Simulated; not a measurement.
# Se4Mo2, a composed functional: a self-consistent calculation at fixed positions

Program: an electronic-structure code (development build), plane waves with its own PAW datasets. The cell is a slab in vacuum. It was generated, and needn't be a real material.

## Input

Lengths are in Å, energies in eV and positions fractional. Keys for the starting density, mixing and convergence are left out.

```yaml
crystal:
  lattice:
    - [5.658483, 0.0, 0.0]
    - [0.507397, 12.95299, 0.0]
    - [0.0, 0.0, 17.75339145]
  atoms:
    - { symbol: Se, position: [0.110097, 0.639587, 0.51138723] }
    - { symbol: Se, position: [0.406863, 0.139496, 0.50037415] }
    - { symbol: Se, position: [0.085937, 0.904813, 0.52121824] }
    - { symbol: Se, position: [0.403125, 0.368173, 0.50622172] }
    - { symbol: Mo, position: [0.067208, 0.238724, 0.47878176] }
    - { symbol: Mo, position: [0.408989, 0.756586, 0.51981669] }
kpoints:
  mp_grid: { grid: [3, 2, 1], shift: [0.5, 0.5, 0.0] }
magnetization:
  spin_polarized: false
scf:
  occupations: { method: fermi_dirac }
  lower_state_search: "off"
hamiltonian:
  pseudopotentials: { kind: paw }
  xc: { exchange: b88, correlation: pbe }
efield:
  axis: 3
  dipole_correction: true
basis:
  ecutwfc: 420
```

## Result

- Free energy: -31853.9955 eV per cell, -5308.9993 eV per atom (its zero depends on the PAW datasets)
- Energy extrapolated to zero smearing: -31853.7052 eV per cell
- Valence electrons: 92
- k-points at the start of the run: 3
- Spin: not polarised

Electrons near each atom are the smooth valence density's integral over a sphere (radii in Å: Se 1.40, Mo 1.40). The spheres may overlap, only waves up to 11 Å⁻¹ are summed, and the values aren't ionic charges.

| Atom | Electrons |
|---|---|
| Se 1 | 14.91 |
| Se 2 | 14.90 |
| Se 3 | 14.74 |
| Se 4 | 14.74 |
| Mo 5 | 12.34 |
| Mo 6 | 12.31 |

Long-wave Fourier components of the smooth valence density, as its integral over the cell times exp(-iG·r), in electrons:

| h k l | d, Å | Re | Im |
|---|---|---|---|
| 0 0 1 | 17.753 | -90.1 | 3.79 |
| 0 1 0 | 12.953 | 3.85 | -2.67 |
| 0 1 1 | 10.464 | -8.54 | 3.28 |
| 0 1 -1 | 10.464 | 1.14 | 2.17 |
| 0 0 2 | 8.877 | 84.8 | -7.25 |
| 0 1 2 | 7.322 | 12.4 | -3.92 |
| 0 1 -2 | 7.322 | -5.85 | -1.83 |
| 0 2 0 | 6.476 | -24.9 | -1.11 |
| 0 2 1 | 6.084 | 22.6 | 1.73 |
| 0 2 -1 | 6.084 | 25.9 | 0.66 |
| 0 0 3 | 5.918 | -77.0 | 10.1 |
| 1 0 0 | 5.654 | 0.51 | -43.8 |
| 1 0 1 | 5.388 | 1.68 | 42.5 |
| 1 0 -1 | 5.388 | -2.40 | 43.6 |

This state isn't known to be the ground state.
